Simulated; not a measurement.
# MgB2, a composed functional: a self-consistent calculation at fixed positions

Program: an electronic-structure code (development build), plane waves with its own PAW datasets. The cell is strained, with displaced atoms. It was generated, and needn't be a real material.

## Input

Lengths are in Å, energies in eV and positions fractional. Keys for the starting density, mixing and convergence are left out.

```yaml
crystal:
  lattice:
    - [3.165306, -0.087829, 0.001231]
    - [-1.658715, 2.811782, 0.036692]
    - [0.001406, 0.049195, 3.490406]
  atoms:
    - { symbol: Mg, position: [0.972739, 0.013536, 0.992277] }
    - { symbol: B, position: [0.334581, 0.665362, 0.4937] }
    - { symbol: B, position: [0.664834, 0.34545, 0.500526] }
kpoints:
  mp_grid: { grid: [7, 6, 5], shift: [0.0, 0.5, 0.5] }
magnetization:
  spin_polarized: false
scf:
  occupations: { method: fermi_dirac, width: 0.0528 }
  lower_state_search: "off"
hamiltonian:
  pseudopotentials: { kind: paw }
  xc: { exchange: r2scan, correlation: pbe }
basis:
  ecutwfc: 500
```

## Result

- Free energy: -2240.1828 eV per cell, -746.7276 eV per atom (its zero depends on the PAW datasets)
- Energy extrapolated to zero smearing: -2240.1782 eV per cell
- Valence electrons: 16
- k-points at the start of the run: 105
- Spin: not polarised

Electrons near each atom are the smooth valence density's integral over a sphere (radii in Å: Mg 1.40, B 1.15). The spheres may overlap, only waves up to 11 Å⁻¹ are summed, and the values aren't ionic charges.

| Atom | Electrons |
|---|---|
| Mg 1 | 9.20 |
| B 2 | 3.07 |
| B 3 | 3.06 |

Long-wave Fourier components of the smooth valence density, as its integral over the cell times exp(-iG·r), in electrons:

| h k l | d, Å | Re | Im |
|---|---|---|---|
| 0 0 1 | 3.489 | 4.02 | 0.31 |
| 1 -1 0 | 2.812 | 5.51 | 1.73 |
| 0 1 0 | 2.764 | 5.45 | -0.54 |
| 1 0 0 | 2.681 | 5.45 | 1.16 |
| 1 -1 -1 | 2.203 | 6.58 | 1.27 |
| 0 1 1 | 2.196 | 6.87 | -0.24 |
| 1 -1 1 | 2.176 | 6.41 | 1.85 |
| 1 0 1 | 2.142 | 6.46 | 1.32 |
| 0 1 -1 | 2.138 | 6.59 | -0.83 |
| 1 0 -1 | 2.111 | 6.52 | 0.71 |
| 0 0 2 | 1.745 | 5.71 | 0.52 |
| 1 -2 0 | 1.632 | 4.78 | 1.67 |
| 2 -1 0 | 1.581 | 4.39 | 2.00 |
| 1 1 0 | 1.555 | 4.76 | 0.41 |

This state isn't known to be the ground state.
